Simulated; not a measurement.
# Ge2CaTl2, PBE: a self-consistent calculation at fixed positions

Program: an electronic-structure code (development build), plane waves with its own PAW datasets. The cell is a known structure type with other elements put in, at an estimated volume. It was generated, and needn't be a real material.

## Input

Lengths are in Å, energies in eV and positions fractional. Keys for the starting density, mixing and convergence are left out.

```yaml
crystal:
  lattice:
    - [0.0, 4.574306, 0.0]
    - [4.574306, 0.0, 0.0]
    - [2.287153, 2.287153, -5.894445]
  atoms:
    - { symbol: Ge, position: [0.386, 0.386, 0.228] }
    - { symbol: Ge, position: [0.614, 0.614, 0.772] }
    - { symbol: Ca, position: [0.0, 0.0, 0.0] }
    - { symbol: Tl, position: [0.75, 0.25, 0.5] }
    - { symbol: Tl, position: [0.25, 0.75, 0.5] }
kpoints:
  mp_grid: { grid: [4, 4, 3], shift: [0.5, 0.5, 0.0] }
magnetization:
  spin_polarized: false
scf:
  occupations: { method: fermi_dirac, width: 0.0267 }
  lower_state_search: "off"
hamiltonian:
  pseudopotentials: { kind: paw }
  xc: pbe
basis:
  ecutwfc: 420
```

## Result

- Free energy: -33294.7129 eV per cell, -6658.9426 eV per atom (its zero depends on the PAW datasets)
- Energy extrapolated to zero smearing: -33294.7113 eV per cell
- Valence electrons: 64
- k-points at the start of the run: 16
- Spin: not polarised

Electrons near each atom are the smooth valence density's integral over a sphere (radii in Å: Ge 1.40, Ca 1.40, Tl 1.40). The spheres may overlap, only waves up to 11 Å⁻¹ are summed, and the values aren't ionic charges.

| Atom | Electrons |
|---|---|
| Ge 1 | 12.86 |
| Ge 2 | 12.86 |
| Ca 3 | 8.27 |
| Tl 4 | 11.44 |
| Tl 5 | 11.44 |

Long-wave Fourier components of the smooth valence density, as its integral over the cell times exp(-iG·r), in electrons:

| h k l | d, Å | Re | Im |
|---|---|---|---|
| 0 0 1 | 5.894 | -9.98 | 0.00 |
| 0 1 0 | 4.264 | -10.2 | 0.00 |
| 0 1 1 | 4.264 | -10.2 | 0.00 |
| 1 0 0 | 4.264 | -10.2 | 0.00 |
| 1 0 1 | 4.264 | -10.2 | 0.00 |
| 1 1 1 | 3.235 | 11.0 | 0.00 |
| 1 -1 0 | 3.235 | 11.0 | 0.00 |
| 0 1 2 | 2.981 | 16.1 | 0.00 |
| 0 1 -1 | 2.981 | 16.1 | 0.00 |
| 1 0 2 | 2.981 | 16.1 | 0.00 |
| 1 0 -1 | 2.981 | 16.1 | 0.00 |
| 0 0 2 | 2.947 | 0.62 | 0.00 |
| 1 1 0 | 2.836 | 20.8 | 0.00 |
| 1 1 2 | 2.836 | 20.8 | 0.00 |

This state isn't known to be the ground state.
